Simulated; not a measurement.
# Ca2H2Br2, r2SCAN: a self-consistent calculation at fixed positions

Program: an electronic-structure code (development build), plane waves with its own PAW datasets. The cell is strained, with displaced atoms. It was generated, and needn't be a real material.

## Input

Lengths are in Å, energies in eV and positions fractional. Keys for the starting density, mixing and convergence are left out.

```yaml
crystal:
  lattice:
    - [3.946811, 0.069282, 0.049585]
    - [0.069282, 3.885561, 0.04033]
    - [0.101676, 0.082698, 7.707155]
  atoms:
    - { symbol: Ca, position: [0.998011, 0.488126, 0.152082] }
    - { symbol: Ca, position: [0.520213, 0.006867, 0.866602] }
    - { symbol: H, position: [0.010736, 0.976784, 0.990596] }
    - { symbol: H, position: [0.529101, 0.517678, 0.00508] }
    - { symbol: Br, position: [0.02233, 0.548106, 0.664705] }
    - { symbol: Br, position: [0.468905, 0.001911, 0.331095] }
kpoints:
  mp_grid: { grid: [5, 5, 3], shift: [0.5, 0.0, 0.0] }
magnetization:
  spin_polarized: false
scf:
  occupations: { method: fermi_dirac }
  lower_state_search: "off"
hamiltonian:
  pseudopotentials: { kind: paw }
  xc: r2scan
basis:
  ecutwfc: 500
```

## Result

- Free energy: -9269.7939 eV per cell, -1544.9656 eV per atom (its zero depends on the PAW datasets)
- Energy extrapolated to zero smearing: -9269.7939 eV per cell
- Valence electrons: 36
- k-points at the start of the run: 38
- Spin: not polarised

Electrons near each atom are the smooth valence density's integral over a sphere (radii in Å: Ca 1.40, H 0.66, Br 1.40). The spheres may overlap, only waves up to 11 Å⁻¹ are summed, and the values aren't ionic charges.

| Atom | Electrons |
|---|---|
| Ca 1 | 8.40 |
| Ca 2 | 8.42 |
| H 3 | 0.71 |
| H 4 | 0.71 |
| Br 5 | 6.11 |
| Br 6 | 6.13 |

Long-wave Fourier components of the smooth valence density, as its integral over the cell times exp(-iG·r), in electrons:

| h k l | d, Å | Re | Im |
|---|---|---|---|
| 0 0 1 | 7.704 | 6.80 | -0.67 |
| 1 0 0 | 3.944 | 0.11 | -0.38 |
| 0 1 0 | 3.883 | 0.20 | 0.66 |
| 0 0 2 | 3.852 | -5.22 | 0.25 |
| 1 0 1 | 3.547 | -1.37 | -1.90 |
| 0 1 1 | 3.496 | -0.61 | 2.74 |
| 1 0 -1 | 3.475 | 0.08 | 4.55 |
| 0 1 -1 | 3.439 | 1.76 | -4.25 |
| 1 1 0 | 2.817 | -13.7 | 0.88 |
| 1 0 2 | 2.791 | -1.58 | -13.8 |
| 0 1 2 | 2.763 | 1.53 | 14.4 |
| 1 0 -2 | 2.722 | -0.60 | 14.3 |
| 1 -1 0 | 2.720 | -13.3 | -0.33 |
| 0 1 -2 | 2.707 | 0.52 | -14.0 |

This state isn't known to be the ground state.
